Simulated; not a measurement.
# I6Cs2Te, a composed functional: a self-consistent calculation at fixed positions

Program: an electronic-structure code (development build), plane waves with its own PAW datasets. The cell is a slab in vacuum. It was generated, and needn't be a real material.

## Input

Lengths are in Å, energies in eV and positions fractional. Keys for the starting density, mixing and convergence are left out.

```yaml
crystal:
  lattice:
    - [8.36454, 0.0, 0.0]
    - [-4.29946, -7.117023, 0.0]
    - [0.0, 0.0, 20.77379771]
  atoms:
    - { symbol: I, position: [0.466419, 0.981105, 0.59083071] }
    - { symbol: I, position: [0.001621, 0.02742, 0.57466449] }
    - { symbol: I, position: [0.843197, 0.644155, 0.42797191] }
    - { symbol: I, position: [0.336468, 0.644218, 0.40916929] }
    - { symbol: I, position: [0.340375, 0.189402, 0.42621147] }
    - { symbol: I, position: [0.938163, 0.474367, 0.57973828] }
    - { symbol: Cs, position: [0.476155, 0.484797, 0.5711836] }
    - { symbol: Cs, position: [0.833672, 0.167003, 0.44524031] }
    - { symbol: Te, position: [0.126038, 0.801411, 0.50718971] }
kpoints:
  mp_grid: { grid: [3, 3, 1], shift: [0.5, 0.5, 0.0] }
magnetization:
  spin_polarized: false
scf:
  occupations: { method: fermi_dirac }
  lower_state_search: "off"
hamiltonian:
  pseudopotentials: { kind: paw }
  xc: { exchange: r2scan, correlation: pbesol }
efield:
  axis: 3
  dipole_correction: true
basis:
  ecutwfc: 500
```

## Result

- Free energy: -63630.0421 eV per cell, -7070.0047 eV per atom (its zero depends on the PAW datasets)
- Energy extrapolated to zero smearing: -63630.0413 eV per cell
- Valence electrons: 136
- k-points at the start of the run: 5
- Spin: not polarised

Electrons near each atom are the smooth valence density's integral over a sphere (radii in Å: I 1.40, Cs 1.40, Te 1.40). The spheres may overlap, only waves up to 11 Å⁻¹ are summed, and the values aren't ionic charges.

| Atom | Electrons |
|---|---|
| I 1 | 15.11 |
| I 2 | 15.09 |
| I 3 | 15.16 |
| I 4 | 15.05 |
| I 5 | 15.08 |
| I 6 | 15.12 |
| Cs 7 | 6.69 |
| Cs 8 | 6.70 |
| Te 9 | 13.86 |

Long-wave Fourier components of the smooth valence density, as its integral over the cell times exp(-iG·r), in electrons:

| h k l | d, Å | Re | Im |
|---|---|---|---|
| 0 0 1 | 20.774 | -120 | 2.30 |
| 0 0 2 | 10.387 | 77.6 | -3.47 |
| 1 -1 0 | 7.263 | -9.75 | -21.2 |
| 1 0 0 | 7.160 | 13.1 | -16.1 |
| 0 1 0 | 7.117 | 3.16 | 13.2 |
| 0 0 3 | 6.925 | -24.3 | 2.98 |
| 1 -1 1 | 6.856 | 7.62 | 12.6 |
| 1 -1 -1 | 6.856 | 8.45 | 28.3 |
| 1 0 1 | 6.769 | -19.0 | 20.3 |
| 1 0 -1 | 6.769 | -8.23 | 8.01 |
| 0 1 1 | 6.733 | 1.16 | -1.64 |
| 0 1 -1 | 6.733 | -7.58 | -22.6 |
| 1 -1 2 | 5.952 | -2.33 | -5.36 |
| 1 -1 -2 | 5.952 | -5.33 | -31.1 |

This state isn't known to be the ground state.
